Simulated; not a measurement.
# Ti2Ag4Te6Cu, PBEsol: a self-consistent calculation at fixed positions

Program: an electronic-structure code (development build), plane waves with its own PAW datasets. The cell is a crystal's, with a point defect. It was generated, and needn't be a real material.

## Input

Lengths are in Å, energies in eV and positions fractional. Keys for the starting density, mixing and convergence are left out.

```yaml
crystal:
  lattice:
    - [-0.086588, 4.230689, 0.024397]
    - [10.584362, -2.331066, 0.041188]
    - [0.732244, -0.059036, -7.498321]
  atoms:
    - { symbol: Ti, position: [0.379973, 0.71299, 0.056898] }
    - { symbol: Ti, position: [0.663086, 0.312085, 0.931559] }
    - { symbol: Ag, position: [0.267151, 0.589825, 0.427964] }
    - { symbol: Ag, position: [0.704209, 0.421024, 0.574155] }
    - { symbol: Te, position: [0.225701, 0.501767, 0.802883] }
    - { symbol: Te, position: [0.738073, 0.501007, 0.207599] }
    - { symbol: Ag, position: [0.029027, 0.085841, 0.833854] }
    - { symbol: Ag, position: [0.917628, 0.916285, 0.146539] }
    - { symbol: Te, position: [0.429745, 0.841199, 0.379994] }
    - { symbol: Te, position: [0.572472, 0.169461, 0.623471] }
    - { symbol: Te, position: [0.095511, 0.193436, 0.175527] }
    - { symbol: Te, position: [0.906086, 0.821198, 0.810569] }
    - { symbol: Cu, position: [0.127782, 0.296874, 0.475431] }
kpoints:
  mp_grid: { grid: [5, 2, 3], shift: [0.5, 0.0, 0.5] }
magnetization:
  spin_polarized: false
scf:
  occupations: { method: fermi_dirac }
  lower_state_search: "off"
hamiltonian:
  pseudopotentials: { kind: paw }
  xc: pbesol
basis:
  ecutwfc: 420
```

## Result

- Free energy: -83036.9619 eV per cell, -6387.4586 eV per atom (its zero depends on the PAW datasets)
- Energy extrapolated to zero smearing: -83036.8585 eV per cell
- Valence electrons: 215
- k-points at the start of the run: 16
- Spin: not polarised

Electrons near each atom are the smooth valence density's integral over a sphere (radii in Å: Ti 1.40, Ag 1.40, Te 1.40, Cu 1.40). The spheres may overlap, only waves up to 11 Å⁻¹ are summed, and the values aren't ionic charges.

| Atom | Electrons |
|---|---|
| Ti 1 | 10.52 |
| Ti 2 | 10.58 |
| Ag 3 | 18.14 |
| Ag 4 | 18.27 |
| Te 5 | 14.10 |
| Te 6 | 14.07 |
| Ag 7 | 18.10 |
| Ag 8 | 18.10 |
| Te 9 | 14.12 |
| Te 10 | 14.22 |
| Te 11 | 14.11 |
| Te 12 | 14.07 |
| Cu 13 | 18.47 |

Long-wave Fourier components of the smooth valence density, as its integral over the cell times exp(-iG·r), in electrons:

| h k l | d, Å | Re | Im |
|---|---|---|---|
| 0 1 0 | 10.490 | -15.2 | -17.1 |
| 0 0 1 | 7.502 | -10.4 | -0.23 |
| 0 1 1 | 6.385 | 48.3 | 17.9 |
| 0 1 -1 | 5.853 | 7.77 | 14.6 |
| 0 2 0 | 5.245 | -2.61 | 12.9 |
| 0 2 1 | 4.497 | 10.2 | -2.46 |
| 1 -1 0 | 4.177 | 16.9 | 19.0 |
| 0 2 -1 | 4.125 | -3.36 | -8.78 |
| 1 0 0 | 4.113 | 21.5 | -5.84 |
| 0 0 2 | 3.751 | 1.37 | 4.04 |
| 1 -1 -1 | 3.697 | 14.9 | -5.99 |
| 1 -2 0 | 3.683 | 41.5 | 10.8 |
| 0 1 2 | 3.639 | -35.5 | -15.3 |
| 1 0 1 | 3.616 | 12.8 | 17.0 |

This state isn't known to be the ground state.
